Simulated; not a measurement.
# WCu, r2SCAN: a self-consistent calculation at fixed positions

Program: an electronic-structure code (development build), plane waves with its own PAW datasets. The cell is a known structure type with other elements put in, at an estimated volume. It was generated, and needn't be a real material.

## Input

Lengths are in Å, energies in eV and positions fractional. Keys for the starting density, mixing and convergence are left out.

```yaml
crystal:
  lattice:
    - [3.14365847, 0.0, 0.0]
    - [0.0, 3.14365847, 0.0]
    - [0.0, 0.0, 3.14365847]
  atoms:
    - { symbol: W, position: [0.5, 0.5, 0.5] }
    - { symbol: Cu, position: [0.0, 0.0, 0.0] }
kpoints:
  mp_grid: { grid: [6, 6, 6], shift: [0.5, 0.5, 0.5] }
magnetization:
  spin_polarized: false
scf:
  occupations: { method: fermi_dirac, width: 0.0354 }
  lower_state_search: "off"
hamiltonian:
  pseudopotentials: { kind: paw }
  xc: r2scan
basis:
  ecutwfc: 500
```

## Result

- Free energy: -17026.9375 eV per cell, -8513.4688 eV per atom (its zero depends on the PAW datasets)
- Energy extrapolated to zero smearing: -17026.9339 eV per cell
- Valence electrons: 33
- k-points at the start of the run: 10
- Spin: not polarised

Electrons near each atom are the smooth valence density's integral over a sphere (radii in Å: W 1.40, Cu 1.40). The spheres may overlap, only waves up to 11 Å⁻¹ are summed, and the values aren't ionic charges.

| Atom | Electrons |
|---|---|
| W 1 | 12.14 |
| Cu 2 | 18.95 |

Long-wave Fourier components of the smooth valence density, as its integral over the cell times exp(-iG·r), in electrons:

| h k l | d, Å | Re | Im |
|---|---|---|---|
| 0 0 1 | 3.144 | 7.22 | 0.00 |
| 0 1 0 | 3.144 | 7.22 | 0.00 |
| 1 0 0 | 3.144 | 7.22 | 0.00 |
| 0 1 1 | 2.223 | 16.9 | 0.00 |
| 0 1 -1 | 2.223 | 16.9 | 0.00 |
| 1 0 1 | 2.223 | 16.9 | 0.00 |
| 1 0 -1 | 2.223 | 16.9 | 0.00 |
| 1 1 0 | 2.223 | 16.9 | 0.00 |
| 1 -1 0 | 2.223 | 16.9 | 0.00 |
| 1 1 1 | 1.815 | 7.26 | 0.00 |
| 1 1 -1 | 1.815 | 7.26 | 0.00 |
| 1 -1 1 | 1.815 | 7.26 | 0.00 |
| 1 -1 -1 | 1.815 | 7.26 | 0.00 |
| 0 0 2 | 1.572 | 11.3 | 0.00 |

This state isn't known to be the ground state.
